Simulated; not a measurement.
# Ru2K2O8, LDA: a self-consistent calculation at fixed positions

Program: an electronic-structure code (development build), plane waves with its own PAW datasets. The cell is strained, with displaced atoms. It was generated, and needn't be a real material.

## Input

Lengths are in Å, energies in eV and positions fractional. Keys for the starting density, mixing and convergence are left out.

```yaml
crystal:
  lattice:
    - [0.164115, 5.629229, 0.081918]
    - [5.747454, 0.164115, -0.102157]
    - [3.074088, 2.801807, -6.648473]
  atoms:
    - { symbol: Ru, position: [0.980334, 0.990364, 0.024735] }
    - { symbol: Ru, position: [0.733183, 0.239355, 0.501697] }
    - { symbol: K, position: [0.485949, 0.485933, 0.012219] }
    - { symbol: K, position: [0.230348, 0.751228, 0.505497] }
    - { symbol: O, position: [0.20476, 0.276346, 0.839574] }
    - { symbol: O, position: [0.086728, 0.190099, 0.366829] }
    - { symbol: O, position: [0.963977, 0.780852, 0.877237] }
    - { symbol: O, position: [0.573309, 0.446138, 0.350956] }
    - { symbol: O, position: [0.542737, 0.887963, 0.639764] }
    - { symbol: O, position: [0.708408, 0.097784, 0.095169] }
    - { symbol: O, position: [0.831826, 0.45021, 0.618415] }
    - { symbol: O, position: [0.17288, 0.823018, 0.15105] }
kpoints:
  mp_grid: { grid: [4, 4, 3], shift: [0.5, 0.5, 0.5] }
magnetization:
  spin_polarized: false
scf:
  occupations: { method: fermi_dirac }
  lower_state_search: "off"
hamiltonian:
  pseudopotentials: { kind: paw }
  xc: lda
basis:
  ecutwfc: 420
```

## Result

- Free energy: -18938.4802 eV per cell, -1578.2067 eV per atom (its zero depends on the PAW datasets)
- Energy extrapolated to zero smearing: -18938.3239 eV per cell
- Valence electrons: 98
- k-points at the start of the run: 24
- Spin: not polarised

Electrons near each atom are the smooth valence density's integral over a sphere (radii in Å: Ru 1.40, K 1.40, O 0.95). The spheres may overlap, only waves up to 11 Å⁻¹ are summed, and the values aren't ionic charges.

| Atom | Electrons |
|---|---|
| Ru 1 | 16.77 |
| Ru 2 | 15.46 |
| K 3 | 7.84 |
| K 4 | 7.87 |
| O 5 | 5.48 |
| O 6 | 5.42 |
| O 7 | 5.37 |
| O 8 | 5.56 |
| O 9 | 5.38 |
| O 10 | 5.80 |
| O 11 | 5.37 |
| O 12 | 5.63 |

Long-wave Fourier components of the smooth valence density, as its integral over the cell times exp(-iG·r), in electrons:

| h k l | d, Å | Re | Im |
|---|---|---|---|
| 0 0 1 | 6.633 | -0.18 | -1.81 |
| 0 1 1 | 5.338 | 9.14 | 7.15 |
| 1 0 0 | 5.232 | 10.5 | 8.93 |
| 0 1 0 | 5.197 | 9.54 | -8.94 |
| 1 0 1 | 5.120 | 10.5 | -8.65 |
| 1 1 1 | 4.138 | 3.60 | -2.48 |
| 1 -1 0 | 3.902 | 0.76 | -3.63 |
| 0 1 2 | 3.567 | 15.3 | -14.1 |
| 1 0 -1 | 3.528 | 11.8 | -8.34 |
| 1 1 2 | 3.517 | 31.3 | 1.77 |
| 1 1 0 | 3.504 | 32.1 | 2.11 |
| 0 1 -1 | 3.442 | 14.4 | 11.9 |
| 1 -1 -1 | 3.433 | 32.1 | 2.91 |
| 1 0 2 | 3.425 | 13.3 | 15.0 |

This state isn't known to be the ground state.
